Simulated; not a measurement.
# Li3LaPb2, PBE: a self-consistent calculation at fixed positions

Program: an electronic-structure code (development build), plane waves with its own PAW datasets. The cell is a known structure type with other elements put in, at an estimated volume. It was generated, and needn't be a real material.

## Input

Lengths are in Å, energies in eV and positions fractional. Keys for the starting density, mixing and convergence are left out.

```yaml
crystal:
  lattice:
    - [4.713897, 0.0, 0.0]
    - [-2.356949, 4.082359, 0.0]
    - [0.0, 0.0, 7.563795]
  atoms:
    - { symbol: Li, position: [0.3333, 0.6667, 0.646] }
    - { symbol: Li, position: [0.6667, 0.3333, 0.354] }
    - { symbol: Li, position: [0.0, 0.0, 0.5] }
    - { symbol: La, position: [0.0, 0.0, 0.0] }
    - { symbol: Pb, position: [0.3333, 0.6667, 0.25575] }
    - { symbol: Pb, position: [0.6667, 0.3333, 0.74425] }
kpoints:
  mp_grid: { grid: [5, 5, 3], shift: [0.0, 0.0, 0.5] }
magnetization:
  spin_polarized: false
scf:
  occupations: { method: gaussian, width: 0.0318 }
  lower_state_search: "off"
hamiltonian:
  pseudopotentials: { kind: paw }
  xc: pbe
basis:
  ecutwfc: 420
```

## Result

- Free energy: -30679.4563 eV per cell, -5113.2427 eV per atom (its zero depends on the PAW datasets)
- Energy extrapolated to zero smearing: -30679.4550 eV per cell
- Valence electrons: 48
- k-points at the start of the run: 24
- Spin: not polarised

Electrons near each atom are the smooth valence density's integral over a sphere (radii in Å: Li 1.40, La 1.40, Pb 1.40). The spheres may overlap, only waves up to 11 Å⁻¹ are summed, and the values aren't ionic charges.

| Atom | Electrons |
|---|---|
| Li 1 | 2.72 |
| Li 2 | 2.72 |
| Li 3 | 2.53 |
| La 4 | 8.17 |
| Pb 5 | 12.14 |
| Pb 6 | 12.14 |

Long-wave Fourier components of the smooth valence density, as its integral over the cell times exp(-iG·r), in electrons:

| h k l | d, Å | Re | Im |
|---|---|---|---|
| 0 0 1 | 7.564 | 2.25 | 0.00 |
| 0 1 0 | 4.082 | -3.76 | 0.00 |
| 1 0 0 | 4.082 | -3.76 | 0.00 |
| 1 -1 0 | 4.082 | -3.77 | 0.00 |
| 0 0 2 | 3.782 | -12.0 | 0.00 |
| 0 1 1 | 3.592 | 17.2 | 0.00 |
| 0 1 -1 | 3.592 | -7.84 | 0.00 |
| 1 0 1 | 3.592 | -7.84 | 0.00 |
| 1 0 -1 | 3.592 | 17.2 | 0.00 |
| 1 -1 1 | 3.592 | 17.2 | 0.00 |
| 1 -1 -1 | 3.592 | -7.84 | 0.00 |
| 0 1 2 | 2.774 | 14.6 | 0.00 |
| 0 1 -2 | 2.774 | 10.3 | 0.00 |
| 1 0 2 | 2.774 | 10.3 | 0.00 |

This state isn't known to be the ground state.
